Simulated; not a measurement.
# PrAgGa3Se4Al2Cd, PBE: a self-consistent calculation at fixed positions

Program: an electronic-structure code (development build), plane waves with its own PAW datasets. The cell is a stack of two films. It was generated, and needn't be a real material.

## Input

Lengths are in Å, energies in eV and positions fractional. Keys for the starting density, mixing and convergence are left out.

```yaml
crystal:
  lattice:
    - [5.867038, -0.013564, -0.124867]
    - [2.907656, -5.518564, -0.13491]
    - [-0.190235, 0.11714, 8.902702]
  atoms:
    - { symbol: Pr, position: [0.246026, 0.68856, 0.083908] }
    - { symbol: Ag, position: [0.49499, 0.064172, 0.08771] }
    - { symbol: Ga, position: [0.742849, 0.205517, 0.234657] }
    - { symbol: Ga, position: [0.734696, 0.703145, 0.240035] }
    - { symbol: Ga, position: [0.057321, 0.296186, 0.079832] }
    - { symbol: Se, position: [0.510929, 0.775965, 0.753981] }
    - { symbol: Se, position: [0.756895, 0.18777, 0.605704] }
    - { symbol: Se, position: [0.101386, 0.507866, 0.431435] }
    - { symbol: Se, position: [0.208553, 0.384126, 0.865858] }
    - { symbol: Al, position: [0.89006, 0.474005, 0.661331] }
    - { symbol: Al, position: [0.592886, 0.066251, 0.80304] }
    - { symbol: Cd, position: [0.185632, 0.846894, 0.523832] }
kpoints:
  mp_grid: { grid: [4, 3, 2], shift: [0.0, 0.5, 0.0] }
magnetization:
  spin_polarized: false
scf:
  occupations: { method: fermi_dirac }
  lower_state_search: "off"
hamiltonian:
  pseudopotentials: { kind: paw }
  xc: pbe
basis:
  ecutwfc: 420
```

## Result

- Free energy: -57080.7889 eV per cell, -4756.7324 eV per atom (its zero depends on the PAW datasets)
- Energy extrapolated to zero smearing: -57080.4910 eV per cell
- Valence electrons: 161
- k-points at the start of the run: 14
- Spin: not polarised

Electrons near each atom are the smooth valence density's integral over a sphere (radii in Å: Pr 1.40, Ag 1.40, Ga 1.40, Se 1.40, Al 1.40, Cd 1.40). The spheres may overlap, only waves up to 11 Å⁻¹ are summed, and the values aren't ionic charges.

| Atom | Electrons |
|---|---|
| Pr 1 | 10.42 |
| Ag 2 | 18.44 |
| Ga 3 | 11.95 |
| Ga 4 | 12.01 |
| Ga 5 | 12.32 |
| Se 6 | 15.36 |
| Se 7 | 15.26 |
| Se 8 | 15.09 |
| Se 9 | 15.43 |
| Al 10 | 2.39 |
| Al 11 | 2.69 |
| Cd 12 | 18.80 |

Long-wave Fourier components of the smooth valence density, as its integral over the cell times exp(-iG·r), in electrons:

| h k l | d, Å | Re | Im |
|---|---|---|---|
| 0 0 1 | 8.894 | 3.64 | -9.11 |
| 0 1 0 | 5.510 | 1.23 | -3.09 |
| 1 0 0 | 5.183 | 0.91 | -12.0 |
| 1 1 0 | 5.169 | -10.8 | 4.35 |
| 0 1 -1 | 4.740 | 4.46 | -18.5 |
| 0 1 1 | 4.630 | -3.86 | -17.2 |
| 1 1 -1 | 4.570 | -43.1 | -10.3 |
| 1 0 -1 | 4.529 | -32.9 | 2.83 |
| 0 0 2 | 4.447 | 6.80 | -28.0 |
| 1 0 1 | 4.429 | -6.71 | -15.5 |
| 1 1 1 | 4.375 | -26.3 | 6.09 |
| 0 1 -2 | 3.506 | 11.6 | 24.7 |
| 1 1 -2 | 3.458 | 17.8 | 35.1 |
| 1 0 -2 | 3.418 | 5.35 | -49.9 |

This state isn't known to be the ground state.
